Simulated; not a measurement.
# C3HBe2, PBE: a self-consistent calculation at fixed positions

Program: an electronic-structure code (development build), plane waves with its own PAW datasets. The cell is a crystal's, with a point defect. It was generated, and needn't be a real material.

## Input

Lengths are in Å, energies in eV and positions fractional. Keys for the starting density, mixing and convergence are left out.

```yaml
crystal:
  lattice:
    - [-0.150796, -0.085455, 3.719223]
    - [3.628835, 0.088125, -0.150546]
    - [1.972572, 3.577215, -2.015001]
  atoms:
    - { symbol: C, position: [0.113572, 0.120349, 0.219392] }
    - { symbol: H, position: [0.881067, 0.887368, 0.777273] }
    - { symbol: C, position: [0.394492, 0.359679, 0.759991] }
    - { symbol: C, position: [0.621114, 0.676882, 0.235199] }
    - { symbol: Be, position: [0.234303, 0.999414, 0.006352] }
    - { symbol: Be, position: [0.753203, 0.986289, 0.010683] }
kpoints:
  mp_grid: { grid: [6, 6, 5], shift: [0.0, 0.0, 0.0] }
magnetization:
  spin_polarized: false
scf:
  occupations: { method: fermi_dirac }
  lower_state_search: "off"
hamiltonian:
  pseudopotentials: { kind: paw }
  xc: pbe
total_charge: -1
basis:
  ecutwfc: 420
```

## Result

- Free energy: -930.5805 eV per cell, -155.0967 eV per atom (its zero depends on the PAW datasets)
- Energy extrapolated to zero smearing: -930.5446 eV per cell
- Valence electrons: 18
- k-points at the start of the run: 92
- Spin: not polarised

Electrons near each atom are the smooth valence density's integral over a sphere (radii in Å: C 1.06, H 0.66, Be 1.31). The spheres may overlap, only waves up to 11 Å⁻¹ are summed, and the values aren't ionic charges.

| Atom | Electrons |
|---|---|
| C 1 | 3.82 |
| H 2 | 0.72 |
| C 3 | 3.69 |
| C 4 | 3.88 |
| Be 5 | 5.15 |
| Be 6 | 5.61 |

Long-wave Fourier components of the smooth valence density, as its integral over the cell times exp(-iG·r), in electrons:

| h k l | d, Å | Re | Im |
|---|---|---|---|
| 0 0 1 | 3.485 | 2.97 | -2.07 |
| 1 0 -1 | 3.333 | -0.96 | 1.39 |
| 0 1 1 | 3.272 | 4.06 | -1.92 |
| 1 0 0 | 3.216 | -1.24 | -0.93 |
| 0 1 0 | 3.153 | 1.36 | -0.83 |
| 1 -1 -1 | 2.700 | -0.31 | 1.43 |
| 1 1 0 | 2.491 | -0.24 | -1.19 |
| 1 -1 -2 | 2.205 | -4.71 | 0.26 |
| 1 -1 0 | 2.070 | 4.28 | 0.28 |
| 1 1 1 | 2.029 | -4.08 | 0.14 |
| 1 1 -1 | 2.024 | 4.02 | -0.58 |
| 1 0 -2 | 2.008 | 0.70 | 0.50 |
| 0 1 2 | 1.996 | 0.67 | -0.08 |
| 1 0 1 | 1.932 | 0.54 | -0.55 |

This state isn't known to be the ground state.
